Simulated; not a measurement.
# PdTe4SnPb2, r2SCAN with spin-orbit coupling: a self-consistent calculation at fixed positions

Program: an electronic-structure code (development build), plane waves with its own PAW datasets. The cell is a known structure type with other elements put in, then strained and with its atoms displaced. It was generated, and needn't be a real material.

## Input

Lengths are in Å, energies in eV and positions fractional. Keys for the starting density, mixing and convergence are left out.

```yaml
crystal:
  lattice:
    - [-4.116103, 4.13898, 3.502752]
    - [4.12063, -4.125984, 3.492655]
    - [4.133606, 4.143486, -3.487258]
  atoms:
    - { symbol: Pd, position: [0.982127, 0.98472, 0.996638] }
    - { symbol: Te, position: [0.446406, 0.423297, 0.315402] }
    - { symbol: Te, position: [0.605856, 0.962506, 0.047017] }
    - { symbol: Te, position: [0.079994, 0.094346, 0.626004] }
    - { symbol: Te, position: [0.944477, 0.604797, 0.037772] }
    - { symbol: Sn, position: [0.495231, 0.519163, 0.98184] }
    - { symbol: Pb, position: [0.015501, 0.519297, 0.519572] }
    - { symbol: Pb, position: [0.488737, 0.017526, 0.505656] }
kpoints:
  mp_grid: { grid: [4, 4, 3], shift: [0.0, 0.5, 0.0] }
magnetization:
  noncollinear: true
  spin_orbit: true
scf:
  occupations: { method: fermi_dirac }
hamiltonian:
  pseudopotentials: { kind: paw_fr }
  xc: r2scan
basis:
  ecutwfc: 500
```

## Result

- Free energy: -64715.9104 eV per cell, -8089.4888 eV per atom (its zero depends on the PAW datasets)
- Energy extrapolated to zero smearing: -64715.8510 eV per cell
- Valence electrons: 124
- k-points at the start of the run: 24
- Spin: spinor wavefunctions, with every site's spin moment under 0.01 μB

Electrons near each atom are the smooth valence density's integral over a sphere (radii in Å: Pd 1.40, Te 1.40, Sn 1.40, Pb 1.40). The spheres may overlap, only waves up to 11 Å⁻¹ are summed, and the values aren't ionic charges.

| Atom | Electrons |
|---|---|
| Pd 1 | 17.30 |
| Te 2 | 14.18 |
| Te 3 | 14.19 |
| Te 4 | 14.12 |
| Te 5 | 14.17 |
| Sn 6 | 12.44 |
| Pb 7 | 11.87 |
| Pb 8 | 11.87 |

Long-wave Fourier components of the smooth valence density, as its integral over the cell times exp(-iG·r), in electrons:

| h k l | d, Å | Re | Im |
|---|---|---|---|
| 0 0 1 | 5.859 | 16.0 | -6.48 |
| 1 -1 0 | 5.834 | 16.1 | -1.91 |
| 1 0 0 | 5.354 | 5.24 | 1.48 |
| 0 1 0 | 5.340 | 5.90 | 0.64 |
| 0 1 -1 | 5.334 | 1.24 | 5.82 |
| 1 0 -1 | 5.333 | -0.82 | 1.88 |
| 1 -1 1 | 4.141 | 15.2 | 3.92 |
| 1 -1 -1 | 4.127 | 19.3 | 1.63 |
| 1 1 -1 | 3.498 | -2.49 | 8.69 |
| 1 0 1 | 3.281 | 6.18 | 31.7 |
| 0 1 1 | 3.275 | 4.72 | 28.0 |
| 2 -1 0 | 3.271 | 0.79 | -23.2 |
| 0 1 -2 | 3.271 | 9.39 | 29.8 |
| 1 0 -2 | 3.267 | 9.44 | 28.9 |

This state isn't known to be the ground state.
